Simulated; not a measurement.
# C3N2H10, a composed functional: a self-consistent calculation at fixed positions

Program: an electronic-structure code (development build), plane waves with its own PAW datasets. The system is an isolated atom, molecule or cluster in a periodic box.

## Input

Lengths are in Å, energies in eV and positions fractional. Keys for the starting density, mixing and convergence are left out.

```yaml
crystal:
  lattice:
    - [12.417483, 0.0, 0.0]
    - [0.0, 12.892545, 0.0]
    - [0.0, 0.0, 11.518801]
  atoms:
    - { symbol: C, position: [0.592104186, 0.507653967, 0.55954157] }
    - { symbol: "N", position: [0.533957059, 0.508924819, 0.436374567] }
    - { symbol: "N", position: [0.480854238, 0.423787442, 0.419126647] }
    - { symbol: C, position: [0.393949982, 0.394067167, 0.499507838] }
    - { symbol: C, position: [0.474794039, 0.606860903, 0.446806567] }
    - { symbol: H, position: [0.634101233, 0.417601604, 0.559529259] }
    - { symbol: H, position: [0.531244817, 0.507485964, 0.630177214] }
    - { symbol: H, position: [0.656942135, 0.551742508, 0.569186919] }
    - { symbol: H, position: [0.532534228, 0.360465749, 0.408588511] }
    - { symbol: H, position: [0.441234833, 0.377757586, 0.579356157] }
    - { symbol: H, position: [0.343356948, 0.330416917, 0.466327512] }
    - { symbol: H, position: [0.343057865, 0.467301066, 0.5044399] }
    - { symbol: H, position: [0.4213852, 0.604292489, 0.369822786] }
    - { symbol: H, position: [0.522754918, 0.669583083, 0.438771257] }
    - { symbol: H, position: [0.430094975, 0.609635874, 0.508333118] }
kpoints:
  mp_grid: { grid: [1, 1, 1], shift: [0.0, 0.0, 0.0] }
magnetization:
  spin_polarized: false
scf:
  occupations: { method: fixed }
  lower_state_search: "off"
hamiltonian:
  pseudopotentials: { kind: paw }
  xc:
    exchange: { pbe: { weight: 1.0, kappa: 0.966, mu: 0.1446 } }
    correlation: pbesol
basis:
  ecutwfc: 420
```

## Result

- Free energy: -1660.6805 eV per cell, -110.7120 eV per atom (its zero depends on the PAW datasets)
- Valence electrons: 32
- k-points at the start of the run: 1
- Spin: not polarised

Electrons near each atom are the smooth valence density's integral over a sphere (radii in Å: C 1.06, N 1.02, H 0.66). The spheres may overlap, only waves up to 11 Å⁻¹ are summed, and the values aren't ionic charges.

| Atom | Electrons |
|---|---|
| C 1 | 4.45 |
| N 2 | 5.66 |
| N 3 | 5.77 |
| C 4 | 4.61 |
| C 5 | 5.01 |
| H 6 | 0.70 |
| H 7 | 0.85 |
| H 8 | 1.00 |
| H 9 | 0.92 |
| H 10 | 0.86 |
| H 11 | 0.85 |
| H 12 | 0.82 |
| H 13 | 0.86 |
| H 14 | 0.98 |
| H 15 | 1.17 |

Long-wave Fourier components of the smooth valence density, as its integral over the cell times exp(-iG·r), in electrons:

| h k l | d, Å | Re | Im |
|---|---|---|---|
| 0 1 0 | 12.893 | -26.8 | -2.31 |
| 1 0 0 | 12.418 | -27.5 | -1.20 |
| 0 0 1 | 11.519 | -28.3 | -4.02 |
| 1 1 0 | 8.944 | 21.1 | 1.42 |
| 1 -1 0 | 8.944 | 25.0 | -1.36 |
| 0 1 1 | 8.590 | 23.8 | 5.17 |
| 0 1 -1 | 8.590 | 23.4 | -0.90 |
| 1 0 1 | 8.445 | 22.5 | 5.53 |
| 1 0 -1 | 8.445 | 25.9 | -2.94 |
| 1 1 1 | 7.064 | -17.1 | -4.90 |
| 1 1 -1 | 7.064 | -19.6 | 1.99 |
| 1 -1 1 | 7.064 | -20.5 | -2.09 |
| 1 -1 -1 | 7.064 | -23.8 | 4.17 |
| 0 2 0 | 6.446 | 14.8 | 3.44 |

This state isn't known to be the ground state.
